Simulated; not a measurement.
# Rb2C2O5, PBE: a self-consistent calculation at fixed positions

Program: an electronic-structure code (development build), plane waves with its own PAW datasets. The cell is a known structure type with other elements put in, then strained and with its atoms displaced. It was generated, and needn't be a real material.

## Input

Lengths are in Å, energies in eV and positions fractional. Keys for the starting density, mixing and convergence are left out.

```yaml
crystal:
  lattice:
    - [-0.019736, 3.708283, -0.118287]
    - [5.593667, -1.883395, 0.090352]
    - [1.19502, 0.20639, -6.806973]
  atoms:
    - { symbol: Rb, position: [0.597044, 0.19576, 0.159322] }
    - { symbol: Rb, position: [0.398076, 0.803537, 0.840773] }
    - { symbol: C, position: [0.874083, 0.709791, 0.409457] }
    - { symbol: C, position: [0.156363, 0.291082, 0.585161] }
    - { symbol: O, position: [0.665341, 0.358489, 0.519366] }
    - { symbol: O, position: [0.330114, 0.644138, 0.476927] }
    - { symbol: O, position: [0.990646, 0.995991, 0.498945] }
    - { symbol: O, position: [0.862804, 0.752542, 0.161436] }
    - { symbol: O, position: [0.133431, 0.24934, 0.838598] }
kpoints:
  mp_grid: { grid: [5, 3, 3], shift: [0.5, 0.0, 0.0] }
magnetization:
  spin_polarized: false
scf:
  occupations: { method: fermi_dirac, width: 0.0243 }
  lower_state_search: "off"
hamiltonian:
  pseudopotentials: { kind: paw }
  xc: pbe
basis:
  ecutwfc: 420
```

## Result

- Free energy: -9859.2034 eV per cell, -1095.4670 eV per atom (its zero depends on the PAW datasets)
- Energy extrapolated to zero smearing: -9859.1957 eV per cell
- Valence electrons: 56
- k-points at the start of the run: 23
- Spin: not polarised

Electrons near each atom are the smooth valence density's integral over a sphere (radii in Å: Rb 1.40, C 1.06, O 0.95). The spheres may overlap, only waves up to 11 Å⁻¹ are summed, and the values aren't ionic charges.

| Atom | Electrons |
|---|---|
| Rb 1 | 7.48 |
| Rb 2 | 7.48 |
| C 3 | 3.15 |
| C 4 | 3.14 |
| O 5 | 5.37 |
| O 6 | 5.36 |
| O 7 | 5.44 |
| O 8 | 5.44 |
| O 9 | 5.43 |

Long-wave Fourier components of the smooth valence density, as its integral over the cell times exp(-iG·r), in electrons:

| h k l | d, Å | Re | Im |
|---|---|---|---|
| 0 0 1 | 6.803 | -8.64 | -0.26 |
| 0 1 0 | 5.504 | 1.82 | 0.21 |
| 0 1 1 | 4.681 | 8.04 | -0.15 |
| 0 1 -1 | 3.966 | 0.70 | -0.08 |
| 1 -1 0 | 3.532 | 3.07 | -0.14 |
| 1 0 0 | 3.487 | 1.30 | -0.10 |
| 0 0 2 | 3.402 | 7.39 | 0.34 |
| 1 0 1 | 3.256 | 7.98 | -0.05 |
| 1 -1 1 | 3.143 | -13.6 | 0.10 |
| 0 1 2 | 3.139 | -7.06 | -0.12 |
| 1 -1 -1 | 3.127 | 6.39 | 0.09 |
| 1 0 -1 | 2.970 | -13.0 | 0.03 |
| 0 2 0 | 2.752 | -14.7 | 0.34 |
| 0 2 1 | 2.715 | -12.9 | -0.21 |

This state isn't known to be the ground state.
